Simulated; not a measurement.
# O8S3Se, r2SCAN: a self-consistent calculation at fixed positions

Program: an electronic-structure code (development build), plane waves with its own PAW datasets. The cell is a crystal's, with a point defect. It was generated, and needn't be a real material.

## Input

Lengths are in Å, energies in eV and positions fractional. Keys for the starting density, mixing and convergence are left out.

```yaml
crystal:
  lattice:
    - [4.888072, -0.050117, 0.007559]
    - [-0.04417, 4.313512, -0.043066]
    - [0.011224, -0.072549, 7.20664]
  atoms:
    - { symbol: O, position: [0.251747, 0.156981, 0.840841] }
    - { symbol: O, position: [0.750152, 0.841515, 0.339831] }
    - { symbol: O, position: [0.755444, 0.154119, 0.834996] }
    - { symbol: O, position: [0.243788, 0.846749, 0.337703] }
    - { symbol: O, position: [0.498096, 0.624867, 0.960324] }
    - { symbol: O, position: [0.493358, 0.377375, 0.46202] }
    - { symbol: O, position: [0.993104, 0.740356, 0.673327] }
    - { symbol: O, position: [0.007101, 0.259127, 0.175372] }
    - { symbol: S, position: [0.501188, 0.253947, 0.999257] }
    - { symbol: Se, position: [0.497962, 0.741079, 0.496567] }
    - { symbol: S, position: [0.004046, 0.122356, 0.375816] }
    - { symbol: S, position: [0.990571, 0.872906, 0.867175] }
kpoints:
  mp_grid: { grid: [4, 4, 3], shift: [0.5, 0.0, 0.0] }
magnetization:
  spin_polarized: false
scf:
  occupations: { method: methfessel_paxton, width: 0.1071 }
  lower_state_search: "off"
hamiltonian:
  pseudopotentials: { kind: paw }
  xc: r2scan
basis:
  ecutwfc: 500
```

## Result

- Free energy: -12731.8896 eV per cell, -1060.9908 eV per atom (its zero depends on the PAW datasets)
- Energy extrapolated to zero smearing: -12731.8896 eV per cell
- Valence electrons: 82
- k-points at the start of the run: 24
- Spin: not polarised

Electrons near each atom are the smooth valence density's integral over a sphere (radii in Å: O 0.95, S 1.32, Se 1.40). The spheres may overlap, only waves up to 11 Å⁻¹ are summed, and the values aren't ionic charges.

| Atom | Electrons |
|---|---|
| O 1 | 5.77 |
| O 2 | 5.85 |
| O 3 | 5.77 |
| O 4 | 5.84 |
| O 5 | 5.68 |
| O 6 | 5.87 |
| O 7 | 5.86 |
| O 8 | 5.75 |
| S 9 | 6.24 |
| Se 10 | 16.94 |
| S 11 | 6.58 |
| S 12 | 6.81 |

Long-wave Fourier components of the smooth valence density, as its integral over the cell times exp(-iG·r), in electrons:

| h k l | d, Å | Re | Im |
|---|---|---|---|
| 0 0 1 | 7.205 | -9.92 | -0.09 |
| 1 0 0 | 4.887 | -8.91 | -0.30 |
| 0 1 0 | 4.312 | 7.70 | 9.16 |
| 1 0 1 | 4.050 | 7.99 | 0.30 |
| 1 0 -1 | 4.039 | 9.52 | -0.09 |
| 0 1 -1 | 3.733 | 0.05 | -18.1 |
| 0 1 1 | 3.668 | 0.97 | -17.9 |
| 0 0 2 | 3.603 | 8.72 | 20.1 |
| 1 -1 0 | 3.267 | 11.1 | 8.59 |
| 1 1 0 | 3.201 | 9.59 | -8.17 |
| 1 -1 1 | 2.994 | 7.64 | -5.05 |
| 1 -1 -1 | 2.956 | -8.84 | -4.79 |
| 1 1 -1 | 2.940 | 7.95 | 4.76 |
| 1 1 1 | 2.911 | -9.35 | 4.82 |

This state isn't known to be the ground state.
